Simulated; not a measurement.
# Ce3SnBr3, PBE: a self-consistent calculation at fixed positions

Program: an electronic-structure code (development build), plane waves with its own PAW datasets. The cell is a known structure type with other elements put in, then strained and with its atoms displaced. It was generated, and needn't be a real material.

## Input

Lengths are in Å, energies in eV and positions fractional. Keys for the starting density, mixing and convergence are left out.

```yaml
crystal:
  lattice:
    - [5.894168, 0.031882, 0.069095]
    - [0.031882, 5.88778, 0.022459]
    - [0.069095, 0.022459, 5.932711]
  atoms:
    - { symbol: Ce, position: [0.497134, 0.512842, 0.041603] }
    - { symbol: Ce, position: [0.987648, 0.518759, 0.506834] }
    - { symbol: Ce, position: [0.505637, 0.014077, 0.464368] }
    - { symbol: Sn, position: [0.519963, 0.489334, 0.474246] }
    - { symbol: Br, position: [0.507051, 0.946869, 0.029382] }
    - { symbol: Br, position: [0.026336, 0.523317, 0.008922] }
    - { symbol: Br, position: [0.01879, 0.98169, 0.504755] }
kpoints:
  mp_grid: { grid: [3, 3, 3], shift: [0.5, 0.0, 0.5] }
magnetization:
  spin_polarized: false
scf:
  occupations: { method: fermi_dirac }
  lower_state_search: "off"
hamiltonian:
  pseudopotentials: { kind: paw }
  xc: pbe
total_charge: -1
basis:
  ecutwfc: 420
```

## Result

- Free energy: -34095.3689 eV per cell, -4870.7670 eV per atom (its zero depends on the PAW datasets)
- Energy extrapolated to zero smearing: -34095.0155 eV per cell
- Valence electrons: 72
- k-points at the start of the run: 14
- Spin: not polarised

Electrons near each atom are the smooth valence density's integral over a sphere (radii in Å: Ce 1.40, Sn 1.40, Br 1.40). The spheres may overlap, only waves up to 11 Å⁻¹ are summed, and the values aren't ionic charges.

| Atom | Electrons |
|---|---|
| Ce 1 | 9.69 |
| Ce 2 | 9.55 |
| Ce 3 | 9.60 |
| Sn 4 | 12.82 |
| Br 5 | 6.37 |
| Br 6 | 6.24 |
| Br 7 | 6.25 |

Long-wave Fourier components of the smooth valence density, as its integral over the cell times exp(-iG·r), in electrons:

| h k l | d, Å | Re | Im |
|---|---|---|---|
| 0 0 1 | 5.931 | -15.8 | -7.18 |
| 1 0 0 | 5.893 | -15.8 | 1.05 |
| 0 1 0 | 5.887 | -15.9 | 3.50 |
| 1 0 1 | 4.230 | -0.93 | 3.95 |
| 0 1 1 | 4.194 | -0.85 | 3.85 |
| 1 1 0 | 4.187 | -0.55 | 0.17 |
| 0 1 -1 | 4.163 | -1.10 | 1.34 |
| 1 -1 0 | 4.143 | -0.81 | -2.33 |
| 1 0 -1 | 4.133 | -1.20 | -8.32 |
| 1 1 1 | 3.457 | -2.82 | -1.66 |
| 1 -1 1 | 3.414 | -2.46 | 4.95 |
| 1 1 -1 | 3.386 | -2.51 | 0.33 |
| 1 -1 -1 | 3.379 | -2.72 | 6.77 |
| 0 0 2 | 2.966 | 28.2 | 0.53 |

This state isn't known to be the ground state.
